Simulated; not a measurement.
# Dy2Cs2Se6Zn2, r2SCAN: a self-consistent calculation at fixed positions

Program: an electronic-structure code (development build), plane waves with its own PAW datasets. The cell is strained, with displaced atoms. It was generated, and needn't be a real material.

## Input

Lengths are in Å, energies in eV and positions fractional. Keys for the starting density, mixing and convergence are left out.

```yaml
crystal:
  lattice:
    - [4.188506, -0.018513, -0.027357]
    - [2.129606, -7.991045, -0.044535]
    - [0.072298, -0.042703, -11.086523]
  atoms:
    - { symbol: Dy, position: [0.001859, 0.009771, 0.0052] }
    - { symbol: Dy, position: [0.961415, 0.000106, 0.488858] }
    - { symbol: Cs, position: [0.764478, 0.511611, 0.739134] }
    - { symbol: Cs, position: [0.262806, 0.474941, 0.252736] }
    - { symbol: Se, position: [0.415317, 0.234541, 0.943448] }
    - { symbol: Se, position: [0.615508, 0.759662, 0.452858] }
    - { symbol: Se, position: [0.608103, 0.752998, 0.06328] }
    - { symbol: Se, position: [0.388549, 0.250977, 0.558906] }
    - { symbol: Se, position: [0.042523, 0.89967, 0.749027] }
    - { symbol: Se, position: [0.933268, 0.114242, 0.251256] }
    - { symbol: Zn, position: [0.437184, 0.078406, 0.734839] }
    - { symbol: Zn, position: [0.505053, 0.918225, 0.244861] }
kpoints:
  mp_grid: { grid: [5, 3, 2], shift: [0.0, 0.5, 0.0] }
magnetization:
  spin_polarized: false
scf:
  occupations: { method: fermi_dirac, width: 0.0412 }
  lower_state_search: standard
hamiltonian:
  pseudopotentials: { kind: paw }
  xc: r2scan
basis:
  ecutwfc: 500
```

## Result

- Free energy: -72137.2723 eV per cell, -6011.4394 eV per atom (its zero depends on the PAW datasets)
- Energy extrapolated to zero smearing: -72137.1779 eV per cell
- Valence electrons: 178
- k-points at the start of the run: 16
- Spin: not polarised

Electrons near each atom are the smooth valence density's integral over a sphere (radii in Å: Dy 1.40, Cs 1.40, Se 1.40, Zn 1.40). The spheres may overlap, only waves up to 11 Å⁻¹ are summed, and the values aren't ionic charges.

| Atom | Electrons |
|---|---|
| Dy 1 | 17.72 |
| Dy 2 | 17.74 |
| Cs 3 | 6.69 |
| Cs 4 | 6.69 |
| Se 5 | 15.08 |
| Se 6 | 15.08 |
| Se 7 | 15.07 |
| Se 8 | 15.10 |
| Se 9 | 15.13 |
| Se 10 | 15.17 |
| Zn 11 | 11.26 |
| Zn 12 | 11.21 |

Long-wave Fourier components of the smooth valence density, as its integral over the cell times exp(-iG·r), in electrons:

| h k l | d, Å | Re | Im |
|---|---|---|---|
| 0 0 1 | 11.086 | -2.06 | -1.52 |
| 0 1 0 | 7.981 | 67.6 | -2.54 |
| 0 1 1 | 6.501 | 11.6 | -1.76 |
| 0 1 -1 | 6.454 | -10.4 | -0.03 |
| 0 0 2 | 5.543 | 15.0 | -4.55 |
| 0 1 2 | 4.569 | 6.76 | 1.27 |
| 0 1 -2 | 4.536 | 3.79 | -0.12 |
| 1 1 0 | 4.060 | 1.33 | 1.19 |
| 1 0 0 | 4.042 | -5.39 | 3.65 |
| 0 2 0 | 3.991 | 3.55 | -1.63 |
| 1 1 1 | 3.830 | -15.2 | -7.23 |
| 1 0 1 | 3.811 | 13.9 | -2.72 |
| 1 1 -1 | 3.794 | 20.3 | -1.57 |
| 1 0 -1 | 3.785 | -14.8 | -2.64 |

This state isn't known to be the ground state.
